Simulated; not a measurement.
# Ti4Zr2, PBE: a self-consistent calculation at fixed positions

Program: an electronic-structure code (development build), plane waves with its own PAW datasets. The cell is a known structure type with other elements put in, then strained and with its atoms displaced. It was generated, and needn't be a real material.

## Input

Lengths are in Å, energies in eV and positions fractional. Keys for the starting density, mixing and convergence are left out.

```yaml
crystal:
  lattice:
    - [-5.0e-06, 3.765011, 3.795661]
    - [3.764501, 0.003875, 3.791781]
    - [3.768968, 3.765597, -0.000591]
  atoms:
    - { symbol: Ti, position: [0.671718, 0.595228, 0.603295] }
    - { symbol: Ti, position: [0.145477, 0.561312, 0.692079] }
    - { symbol: Ti, position: [0.644379, 0.594469, 0.139408] }
    - { symbol: Ti, position: [0.644657, 0.068705, 0.653553] }
    - { symbol: Zr, position: [0.996191, 0.925241, 0.050158] }
    - { symbol: Zr, position: [0.266835, 0.210944, 0.236393] }
kpoints:
  mp_grid: { grid: [4, 4, 4], shift: [0.0, 0.5, 0.0] }
magnetization:
  spin_polarized: false
scf:
  occupations: { method: fermi_dirac, width: 0.0879 }
  lower_state_search: "off"
hamiltonian:
  pseudopotentials: { kind: paw }
  xc: pbe
basis:
  ecutwfc: 420
```

## Result

- Free energy: -18364.8381 eV per cell, -3060.8064 eV per atom (its zero depends on the PAW datasets)
- Energy extrapolated to zero smearing: -18364.6733 eV per cell
- Valence electrons: 72
- k-points at the start of the run: 32
- Spin: not polarised

Electrons near each atom are the smooth valence density's integral over a sphere (radii in Å: Ti 1.40, Zr 1.40). The spheres may overlap, only waves up to 11 Å⁻¹ are summed, and the values aren't ionic charges.

| Atom | Electrons |
|---|---|
| Ti 1 | 11.21 |
| Ti 2 | 11.22 |
| Ti 3 | 11.23 |
| Ti 4 | 11.19 |
| Zr 5 | 10.14 |
| Zr 6 | 10.13 |

Long-wave Fourier components of the smooth valence density, as its integral over the cell times exp(-iG·r), in electrons:

| h k l | d, Å | Re | Im |
|---|---|---|---|
| 0 0 1 | 4.361 | -1.34 | 3.85 |
| 1 1 1 | 4.360 | -7.71 | -2.38 |
| 1 0 0 | 4.360 | -2.63 | 7.39 |
| 0 1 0 | 4.354 | -6.05 | 5.75 |
| 1 1 0 | 3.794 | -5.50 | 2.07 |
| 0 1 1 | 3.767 | 0.51 | -1.01 |
| 1 0 1 | 3.763 | 2.11 | -2.98 |
| 1 0 -1 | 2.675 | 9.55 | -3.37 |
| 2 1 1 | 2.673 | 10.5 | 3.69 |
| 1 2 1 | 2.671 | 9.06 | 4.11 |
| 0 1 -1 | 2.671 | 7.75 | 4.41 |
| 1 1 2 | 2.664 | 8.94 | -3.93 |
| 1 -1 0 | 2.661 | 9.96 | -2.70 |
| 2 1 0 | 2.286 | 12.6 | 12.0 |

This state isn't known to be the ground state.
